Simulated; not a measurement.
# NaCoZr2F11, PBE: a self-consistent calculation at fixed positions

Program: an electronic-structure code (development build), plane waves with its own PAW datasets. The cell is disordered. It was generated, and needn't be a real material.

## Input

Lengths are in Å, energies in eV and positions fractional. Keys for the starting density, mixing and convergence are left out.

```yaml
crystal:
  lattice:
    - [6.909601, -0.23429, 0.190087]
    - [-0.349489, 6.045713, 0.905658]
    - [0.287065, -0.847435, 5.462853]
  atoms:
    - { symbol: Na, position: [0.55344, 0.187636, 0.887839] }
    - { symbol: Co, position: [0.505174, 0.592393, 0.355659] }
    - { symbol: Zr, position: [0.816782, 0.029456, 0.361587] }
    - { symbol: Zr, position: [0.933094, 0.548305, 0.06864] }
    - { symbol: F, position: [0.81988, 0.892518, 0.83114] }
    - { symbol: F, position: [0.171437, 0.685611, 0.419463] }
    - { symbol: F, position: [0.293002, 0.433253, 0.079783] }
    - { symbol: F, position: [0.229834, 0.146658, 0.67547] }
    - { symbol: F, position: [0.04558, 0.051727, 0.932867] }
    - { symbol: F, position: [0.587688, 0.779996, 0.707543] }
    - { symbol: F, position: [0.989059, 0.265236, 0.706286] }
    - { symbol: F, position: [0.430298, 0.769351, 0.998617] }
    - { symbol: F, position: [0.357428, 0.555602, 0.764537] }
    - { symbol: F, position: [0.201225, 0.398283, 0.504252] }
    - { symbol: F, position: [0.084759, 0.878174, 0.654212] }
kpoints:
  mp_grid: { grid: [3, 3, 3], shift: [0.0, 0.0, 0.0] }
magnetization:
  spin_polarized: false
scf:
  occupations: { method: tetrahedron }
  lower_state_search: "off"
hamiltonian:
  pseudopotentials: { kind: paw }
  xc: pbe
basis:
  ecutwfc: 420
```

## Result

- Free energy: -23842.7998 eV per cell, -1589.5200 eV per atom (its zero depends on the PAW datasets)
- Valence electrons: 127
- k-points at the start of the run: 14
- Spin: not polarised

Electrons near each atom are the smooth valence density's integral over a sphere (radii in Å: Na 1.40, Co 1.39, Zr 1.40, F 0.96). The spheres may overlap, only waves up to 11 Å⁻¹ are summed, and the values aren't ionic charges.

| Atom | Electrons |
|---|---|
| Na 1 | 8.15 |
| Co 2 | 15.77 |
| Zr 3 | 9.47 |
| Zr 4 | 9.40 |
| F 5 | 6.59 |
| F 6 | 6.52 |
| F 7 | 6.57 |
| F 8 | 6.53 |
| F 9 | 6.56 |
| F 10 | 6.55 |
| F 11 | 6.61 |
| F 12 | 6.55 |
| F 13 | 6.51 |
| F 14 | 6.50 |
| F 15 | 6.54 |

Long-wave Fourier components of the smooth valence density, as its integral over the cell times exp(-iG·r), in electrons:

| h k l | d, Å | Re | Im |
|---|---|---|---|
| 1 0 0 | 6.866 | -0.47 | -12.5 |
| 0 1 0 | 6.100 | -8.16 | 11.7 |
| 0 0 1 | 5.516 | -1.20 | 14.8 |
| 1 -1 0 | 4.769 | 22.1 | 32.2 |
| 1 0 1 | 4.488 | 4.90 | 14.3 |
| 1 1 0 | 4.377 | 14.0 | 5.23 |
| 1 0 -1 | 4.135 | -6.52 | -0.66 |
| 0 1 -1 | 4.093 | -4.48 | -24.9 |
| 0 1 1 | 4.090 | 12.0 | 16.2 |
| 1 -1 1 | 3.717 | -6.26 | -3.93 |
| 1 1 1 | 3.520 | -5.31 | -6.02 |
| 1 -1 -1 | 3.507 | -10.4 | -14.5 |
| 2 0 0 | 3.433 | 14.5 | 0.42 |
| 1 1 -1 | 3.344 | -12.1 | 9.52 |

This state isn't known to be the ground state.
